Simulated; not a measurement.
# I4Tl2Ag2, r2SCAN: a self-consistent calculation at fixed positions

Program: an electronic-structure code (development build), plane waves with its own PAW datasets. The cell is a known structure type with other elements put in, at an estimated volume, with no exact symmetry. It was generated, and needn't be a real material.

## Input

Lengths are in Å, energies in eV and positions fractional. Keys for the starting density, mixing and convergence are left out.

```yaml
crystal:
  lattice:
    - [-4.25455193, 4.25702916, 3.91534028]
    - [4.27745381, -4.26174131, 3.94540651]
    - [4.27858829, 4.28577768, -3.92046997]
  atoms:
    - { symbol: I, position: [0.703236, 0.192312, 0.876432] }
    - { symbol: I, position: [0.199277, 0.316743, 0.492656] }
    - { symbol: I, position: [0.334972, 0.821551, 0.141397] }
    - { symbol: I, position: [0.840502, 0.645515, 0.503077] }
    - { symbol: Tl, position: [0.258212, 0.276502, 0.02169] }
    - { symbol: Tl, position: [0.786192, 0.760274, 0.008692] }
    - { symbol: Ag, position: [0.264955, 0.73947, 0.497587] }
    - { symbol: Ag, position: [0.743711, 0.228305, 0.505997] }
kpoints:
  mp_grid: { grid: [3, 3, 3], shift: [0.0, 0.0, 0.0] }
magnetization:
  spin_polarized: false
scf:
  occupations: { method: fermi_dirac, width: 0.013 }
  lower_state_search: "off"
hamiltonian:
  pseudopotentials: { kind: paw }
  xc: r2scan
basis:
  ecutwfc: 500
```

## Result

- Free energy: -68241.3052 eV per cell, -8530.1631 eV per atom (its zero depends on the PAW datasets)
- Energy extrapolated to zero smearing: -68241.3052 eV per cell
- Valence electrons: 132
- k-points at the start of the run: 14
- Spin: not polarised

Electrons near each atom are the smooth valence density's integral over a sphere (radii in Å: I 1.40, Tl 1.40, Ag 1.40). The spheres may overlap, only waves up to 11 Å⁻¹ are summed, and the values aren't ionic charges.

| Atom | Electrons |
|---|---|
| I 1 | 15.09 |
| I 2 | 15.08 |
| I 3 | 15.09 |
| I 4 | 15.10 |
| Tl 5 | 11.11 |
| Tl 6 | 11.10 |
| Ag 7 | 17.90 |
| Ag 8 | 17.94 |

Long-wave Fourier components of the smooth valence density, as its integral over the cell times exp(-iG·r), in electrons:

| h k l | d, Å | Re | Im |
|---|---|---|---|
| 0 0 1 | 6.062 | -22.2 | -3.16 |
| 1 -1 0 | 6.028 | -25.9 | 2.13 |
| 0 1 0 | 5.805 | -3.23 | -2.05 |
| 0 1 -1 | 5.788 | 1.34 | 1.26 |
| 1 0 0 | 5.781 | 0.38 | -0.34 |
| 1 0 -1 | 5.772 | 6.12 | 0.69 |
| 1 -1 -1 | 4.278 | 16.3 | 1.89 |
| 1 -1 1 | 4.271 | 18.1 | -1.05 |
| 1 1 -1 | 3.930 | 2.64 | -2.89 |
| 0 1 1 | 3.452 | 30.5 | -0.40 |
| 1 0 1 | 3.445 | -29.5 | 4.67 |
| 0 1 -2 | 3.441 | -31.3 | -2.31 |
| 1 -2 0 | 3.441 | -32.8 | 8.02 |
| 1 0 -2 | 3.439 | 28.9 | -1.28 |

This state isn't known to be the ground state.
